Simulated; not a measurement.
# Cu, HSE06: a self-consistent calculation at fixed positions

Program: an electronic-structure code (development build), plane waves with its own PAW datasets. The cell is a known structure type with other elements put in, at an estimated volume. It was generated, and needn't be a real material.

## Input

Lengths are in Å, energies in eV and positions fractional. Keys for the starting density, mixing and convergence are left out.

```yaml
crystal:
  lattice:
    - [0.0, 1.92786, 1.92786]
    - [1.92786, 0.0, 1.92786]
    - [1.92786, 1.92786, 0.0]
  atoms:
    - { symbol: Cu, position: [0.0, 0.0, 0.0], spin: 1.0 }
kpoints:
  mp_grid: { grid: [5, 5, 5], shift: [0, 0, 0] }
magnetization:
  spin_polarized: true
scf:
  occupations: { method: fermi_dirac }
hamiltonian:
  pseudopotentials: { kind: paw }
  xc: hse06
basis:
  ecutwfc: 420
```

## Result

The hybrid ran on the mesh above. Its free energy and density were then corrected to a 8×8×8 mesh, by adding the change that a PBE run showed between the two meshes.

- Free energy: -6624.0612 eV per cell, -6624.0612 eV per atom (its zero depends on the PAW datasets)
- Valence electrons: 19
- k-points at the start of the run: 10
- Spin: collinear, with every site's spin moment under 0.01 μB

Electrons near each atom are the smooth valence density's integral over a sphere (radii in Å: Cu 1.40). The spheres may overlap, only waves up to 11 Å⁻¹ are summed, and the values aren't ionic charges.

| Atom | Electrons |
|---|---|
| Cu 1 | 18.46 |

Long-wave Fourier components of the smooth valence density, as its integral over the cell times exp(-iG·r), in electrons:

| h k l | d, Å | Re | Im |
|---|---|---|---|
| 0 1 0 | 2.226 | 12.4 | 0.00 |
| 1 0 0 | 2.226 | 12.4 | 0.00 |
| 0 0 1 | 2.226 | 12.4 | 0.00 |
| 1 1 1 | 2.226 | 12.4 | 0.00 |
| 0 1 1 | 1.928 | 11.1 | 0.00 |
| 1 0 1 | 1.928 | 11.1 | 0.00 |
| 1 1 0 | 1.928 | 11.1 | 0.00 |
| 1 -1 0 | 1.363 | 7.68 | 0.00 |
| 0 1 -1 | 1.363 | 7.68 | 0.00 |
| 1 0 -1 | 1.363 | 7.68 | 0.00 |
| 1 2 1 | 1.363 | 7.68 | 0.00 |
| 2 1 1 | 1.363 | 7.68 | 0.00 |
| 1 1 2 | 1.363 | 7.68 | 0.00 |
| 0 2 1 | 1.163 | 5.95 | 0.00 |

This state isn't known to be the ground state.
